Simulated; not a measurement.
# Au4, a composed functional: a self-consistent calculation at fixed positions

Program: an electronic-structure code (development build), plane waves with its own PAW datasets. The cell is a known structure type with other elements put in, then strained and with its atoms displaced. It was generated, and needn't be a real material.

## Input

Lengths are in Å, energies in eV and positions fractional. Keys for the starting density, mixing and convergence are left out.

```yaml
crystal:
  lattice:
    - [3.989133, 0.029153, -0.039294]
    - [0.029153, 4.002592, -0.00902]
    - [-0.03889, -0.008928, 4.047871]
  atoms:
    - { symbol: Au, position: [0.973364, 0.489167, 0.482504] }
    - { symbol: Au, position: [0.472906, 0.988832, 0.485254] }
    - { symbol: Au, position: [0.512651, 0.495103, 0.995872] }
    - { symbol: Au, position: [0.999666, 0.99823, 0.003081] }
kpoints:
  mp_grid: { grid: [5, 5, 5], shift: [0.0, 0.5, 0.5] }
magnetization:
  spin_polarized: false
scf:
  occupations: { method: cold, width: 0.0611 }
  lower_state_search: "off"
hamiltonian:
  pseudopotentials: { kind: paw }
  xc:
    exchange: { pbe: { weight: 1.0, kappa: 0.834, mu: 0.2343 } }
    correlation: { pbe: { weight: 1.0, beta: 0.079 } }
basis:
  ecutwfc: 420
```

## Result

- Free energy: -52664.6748 eV per cell, -13166.1687 eV per atom (its zero depends on the PAW datasets)
- Energy extrapolated to zero smearing: -52664.6748 eV per cell
- Valence electrons: 76
- k-points at the start of the run: 63
- Spin: not polarised

Electrons near each atom are the smooth valence density's integral over a sphere (radii in Å: Au 1.40). The spheres may overlap, only waves up to 11 Å⁻¹ are summed, and the values aren't ionic charges.

| Atom | Electrons |
|---|---|
| Au 1 | 17.99 |
| Au 2 | 17.98 |
| Au 3 | 17.99 |
| Au 4 | 17.98 |

Long-wave Fourier components of the smooth valence density, as its integral over the cell times exp(-iG·r), in electrons:

| h k l | d, Å | Re | Im |
|---|---|---|---|
| 0 0 1 | 4.047 | 0.14 | -2.81 |
| 0 1 0 | 4.002 | 0.00 | -0.25 |
| 1 0 0 | 3.988 | 0.05 | 1.12 |
| 1 0 -1 | 2.869 | 0.04 | 1.65 |
| 0 1 -1 | 2.852 | -0.01 | 0.07 |
| 1 1 0 | 2.846 | 0.61 | -5.66 |
| 0 1 1 | 2.840 | -0.01 | -0.56 |
| 1 0 1 | 2.814 | 0.06 | 0.25 |
| 1 -1 0 | 2.805 | 0.04 | -3.50 |
| 1 1 -1 | 2.347 | 35.6 | 2.06 |
| 1 -1 -1 | 2.317 | 35.1 | -1.13 |
| 1 1 1 | 2.310 | 34.1 | 5.58 |
| 1 -1 1 | 2.294 | 34.4 | 2.49 |
| 0 0 2 | 2.024 | 28.5 | 2.99 |

This state isn't known to be the ground state.
